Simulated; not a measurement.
# Si2LuRh2, r2SCAN: a self-consistent calculation at fixed positions

Program: an electronic-structure code (development build), plane waves with its own PAW datasets. The cell is strained, with displaced atoms. It was generated, and needn't be a real material.

## Input

Lengths are in Å, energies in eV and positions fractional. Keys for the starting density, mixing and convergence are left out.

```yaml
crystal:
  lattice:
    - [0.041308, 4.068932, -0.048134]
    - [4.027497, 0.041308, 0.039323]
    - [1.986145, 2.114191, -4.765]
  atoms:
    - { symbol: Si, position: [0.361896, 0.343169, 0.261824] }
    - { symbol: Si, position: [0.601366, 0.686747, 0.724052] }
    - { symbol: Lu, position: [0.008084, 0.009333, 0.996795] }
    - { symbol: Rh, position: [0.766488, 0.257251, 0.478101] }
    - { symbol: Rh, position: [0.228937, 0.725925, 0.500882] }
kpoints:
  mp_grid: { grid: [5, 5, 4], shift: [0.0, 0.5, 0.5] }
magnetization:
  spin_polarized: false
scf:
  occupations: { method: fermi_dirac }
  lower_state_search: "off"
hamiltonian:
  pseudopotentials: { kind: paw }
  xc: r2scan
basis:
  ecutwfc: 500
```

## Result

- Free energy: -28857.2707 eV per cell, -5771.4541 eV per atom (its zero depends on the PAW datasets)
- Energy extrapolated to zero smearing: -28857.2320 eV per cell
- Valence electrons: 67
- k-points at the start of the run: 50
- Spin: not polarised

Electrons near each atom are the smooth valence density's integral over a sphere (radii in Å: Si 1.40, Lu 1.40, Rh 1.40). The spheres may overlap, only waves up to 11 Å⁻¹ are summed, and the values aren't ionic charges.

| Atom | Electrons |
|---|---|
| Si 1 | 4.20 |
| Si 2 | 4.17 |
| Lu 3 | 22.84 |
| Rh 4 | 16.89 |
| Rh 5 | 16.84 |

Long-wave Fourier components of the smooth valence density, as its integral over the cell times exp(-iG·r), in electrons:

| h k l | d, Å | Re | Im |
|---|---|---|---|
| 0 0 1 | 4.759 | -7.45 | -1.45 |
| 1 0 1 | 3.774 | 16.0 | -1.04 |
| 0 1 0 | 3.735 | 15.0 | -1.10 |
| 1 0 0 | 3.707 | 19.5 | -1.24 |
| 0 1 1 | 3.681 | 16.8 | -0.52 |
| 1 1 1 | 2.892 | -1.85 | -4.14 |
| 1 -1 0 | 2.832 | -2.26 | 1.33 |
| 1 0 2 | 2.532 | 15.9 | -0.02 |
| 0 1 -1 | 2.517 | 19.3 | -1.39 |
| 1 1 2 | 2.474 | 32.4 | 2.48 |
| 1 0 -1 | 2.472 | 12.5 | -0.83 |
| 1 1 0 | 2.468 | 31.9 | -0.48 |
| 1 -1 1 | 2.468 | 32.3 | 0.74 |
| 0 1 2 | 2.468 | 16.5 | -0.15 |

This state isn't known to be the ground state.
